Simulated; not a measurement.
# SiNaO4Cd6Lu2, PBE: a self-consistent calculation at fixed positions

Program: an electronic-structure code (development build), plane waves with its own PAW datasets. The cell is a stack of two films. It was generated, and needn't be a real material.

## Input

Lengths are in Å, energies in eV and positions fractional. Keys for the starting density, mixing and convergence are left out.

```yaml
crystal:
  lattice:
    - [5.478482, -0.003281, 0.014625]
    - [-1.205868, 6.752308, 0.108378]
    - [0.021343, 0.132924, 8.021634]
  atoms:
    - { symbol: Si, position: [0.516714, 0.217932, 0.114423] }
    - { symbol: Na, position: [0.028201, 0.690421, 0.118613] }
    - { symbol: O, position: [0.831943, 0.328656, 0.12044] }
    - { symbol: O, position: [0.210345, 0.081565, 0.109517] }
    - { symbol: O, position: [0.564418, 0.56718, 0.12227] }
    - { symbol: O, position: [0.502786, 0.869323, 0.1412] }
    - { symbol: Cd, position: [0.649422, 0.632917, 0.511295] }
    - { symbol: Cd, position: [0.157414, 0.201739, 0.742892] }
    - { symbol: Cd, position: [0.177306, 0.626403, 0.750291] }
    - { symbol: Cd, position: [0.633727, 0.215063, 0.494297] }
    - { symbol: Lu, position: [0.677514, 0.940645, 0.793589] }
    - { symbol: Lu, position: [0.206893, 0.903196, 0.442315] }
    - { symbol: Cd, position: [0.626019, 0.435532, 0.82103] }
    - { symbol: Cd, position: [0.099666, 0.381465, 0.396232] }
kpoints:
  mp_grid: { grid: [4, 3, 3], shift: [0.5, 0.0, 0.0] }
magnetization:
  spin_polarized: false
scf:
  occupations: { method: fermi_dirac, width: 0.0292 }
  lower_state_search: "off"
hamiltonian:
  pseudopotentials: { kind: paw }
  xc: pbe
basis:
  ecutwfc: 420
```

## Result

- Free energy: -83376.7316 eV per cell, -5955.4808 eV per atom (its zero depends on the PAW datasets)
- Energy extrapolated to zero smearing: -83376.7235 eV per cell
- Valence electrons: 207
- k-points at the start of the run: 18
- Spin: not polarised

Electrons near each atom are the smooth valence density's integral over a sphere (radii in Å: Si 1.40, Na 1.40, O 0.95, Cd 1.40, Lu 1.40). The spheres may overlap, only waves up to 11 Å⁻¹ are summed, and the values aren't ionic charges.

| Atom | Electrons |
|---|---|
| Si 1 | 3.99 |
| Na 2 | 8.25 |
| O 3 | 5.55 |
| O 4 | 5.53 |
| O 5 | 5.32 |
| O 6 | 5.33 |
| Cd 7 | 18.73 |
| Cd 8 | 18.75 |
| Cd 9 | 18.75 |
| Cd 10 | 18.83 |
| Lu 11 | 22.67 |
| Lu 12 | 22.67 |
| Cd 13 | 18.75 |
| Cd 14 | 18.65 |

Long-wave Fourier components of the smooth valence density, as its integral over the cell times exp(-iG·r), in electrons:

| h k l | d, Å | Re | Im |
|---|---|---|---|
| 0 0 1 | 8.018 | -35.2 | 33.7 |
| 0 1 0 | 6.749 | -7.51 | -3.62 |
| 1 0 0 | 5.392 | -7.86 | -1.75 |
| 0 1 1 | 5.250 | -0.01 | 3.36 |
| 0 1 -1 | 5.081 | -3.06 | 4.40 |
| 1 -1 0 | 4.630 | -8.12 | -6.30 |
| 1 0 1 | 4.498 | -15.1 | -0.61 |
| 1 0 -1 | 4.452 | 9.47 | 23.1 |
| 1 -1 -1 | 4.033 | 22.1 | -5.96 |
| 0 0 2 | 4.009 | -6.63 | 18.3 |
| 1 -1 1 | 3.987 | -11.4 | 19.8 |
| 1 1 0 | 3.891 | 0.50 | -14.9 |
| 1 1 1 | 3.538 | -23.3 | 9.51 |
| 0 1 2 | 3.498 | 10.4 | 2.80 |

This state isn't known to be the ground state.
